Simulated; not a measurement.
# O8Zn2Ag4Ge2, r2SCAN: a self-consistent calculation at fixed positions

Program: an electronic-structure code (development build), plane waves with its own PAW datasets. The cell is disordered. It was generated, and needn't be a real material.

## Input

Lengths are in Å, energies in eV and positions fractional. Keys for the starting density, mixing and convergence are left out.

```yaml
crystal:
  lattice:
    - [7.085397, 0.196208, 0.299199]
    - [-0.631999, 5.827022, -0.252074]
    - [-0.331947, -0.276003, 6.092102]
  atoms:
    - { symbol: O, position: [0.666523, 0.524292, 0.015679] }
    - { symbol: O, position: [0.283469, 0.841291, 0.460586] }
    - { symbol: Zn, position: [0.964243, 0.837021, 0.939771] }
    - { symbol: Zn, position: [0.006454, 0.019987, 0.447999] }
    - { symbol: O, position: [0.760776, 0.439309, 0.721634] }
    - { symbol: O, position: [0.443332, 0.571212, 0.19543] }
    - { symbol: O, position: [0.846272, 0.137256, 0.763046] }
    - { symbol: O, position: [0.277892, 0.729503, 0.957903] }
    - { symbol: Ag, position: [0.609919, 0.974766, 0.485611] }
    - { symbol: Ag, position: [0.095874, 0.510727, 0.600866] }
    - { symbol: Ge, position: [0.325485, 0.200822, 0.2643] }
    - { symbol: Ge, position: [0.619598, 0.996393, 0.015003] }
    - { symbol: O, position: [0.580485, 0.673436, 0.757991] }
    - { symbol: O, position: [0.113123, 0.705317, 0.240435] }
    - { symbol: Ag, position: [0.289809, 0.123039, 0.793403] }
    - { symbol: Ag, position: [0.95746, 0.329879, 0.11537] }
kpoints:
  mp_grid: { grid: [3, 3, 3], shift: [0.5, 0.5, 0.0] }
magnetization:
  spin_polarized: false
scf:
  occupations: { method: fermi_dirac }
  lower_state_search: "off"
hamiltonian:
  pseudopotentials: { kind: paw }
  xc: r2scan
basis:
  ecutwfc: 500
```

## Result

- Free energy: -50190.5280 eV per cell, -3136.9080 eV per atom (its zero depends on the PAW datasets)
- Energy extrapolated to zero smearing: -50190.4024 eV per cell
- Valence electrons: 176
- k-points at the start of the run: 14
- Spin: not polarised

Electrons near each atom are the smooth valence density's integral over a sphere (radii in Å: O 0.95, Zn 1.40, Ag 1.40, Ge 1.40). The spheres may overlap, only waves up to 11 Å⁻¹ are summed, and the values aren't ionic charges.

| Atom | Electrons |
|---|---|
| O 1 | 5.25 |
| O 2 | 5.39 |
| Zn 3 | 10.88 |
| Zn 4 | 11.02 |
| O 5 | 5.28 |
| O 6 | 5.27 |
| O 7 | 5.44 |
| O 8 | 5.28 |
| Ag 9 | 17.86 |
| Ag 10 | 17.81 |
| Ge 11 | 12.51 |
| Ge 12 | 12.45 |
| O 13 | 5.28 |
| O 14 | 5.37 |
| Ag 15 | 17.86 |
| Ag 16 | 17.86 |

Long-wave Fourier components of the smooth valence density, as the integral over the cell of the density times exp(-iG·r), in electrons:

| h k l | d, Å | Re | Im |
|---|---|---|---|
| 1 0 0 | 7.069 | 12.5 | -10.6 |
| 0 0 1 | 6.086 | 5.18 | 5.88 |
| 0 1 0 | 5.827 | 21.9 | -9.00 |
| 1 -1 0 | 4.692 | -16.9 | 11.1 |
| 1 0 -1 | 4.659 | 3.18 | 9.48 |
| 1 0 1 | 4.566 | -3.75 | 11.6 |
| 0 1 -1 | 4.395 | -2.81 | -4.26 |
| 1 1 0 | 4.323 | -23.8 | -2.71 |
| 0 1 1 | 4.044 | -12.6 | -2.13 |
| 1 -1 1 | 3.816 | 15.1 | -8.66 |
| 1 1 -1 | 3.655 | 4.04 | -4.98 |
| 1 -1 -1 | 3.623 | -0.44 | -10.2 |
| 2 0 0 | 3.535 | 8.48 | -12.7 |
| 1 1 1 | 3.407 | 10.8 | -15.7 |

This state isn't known to be the ground state.
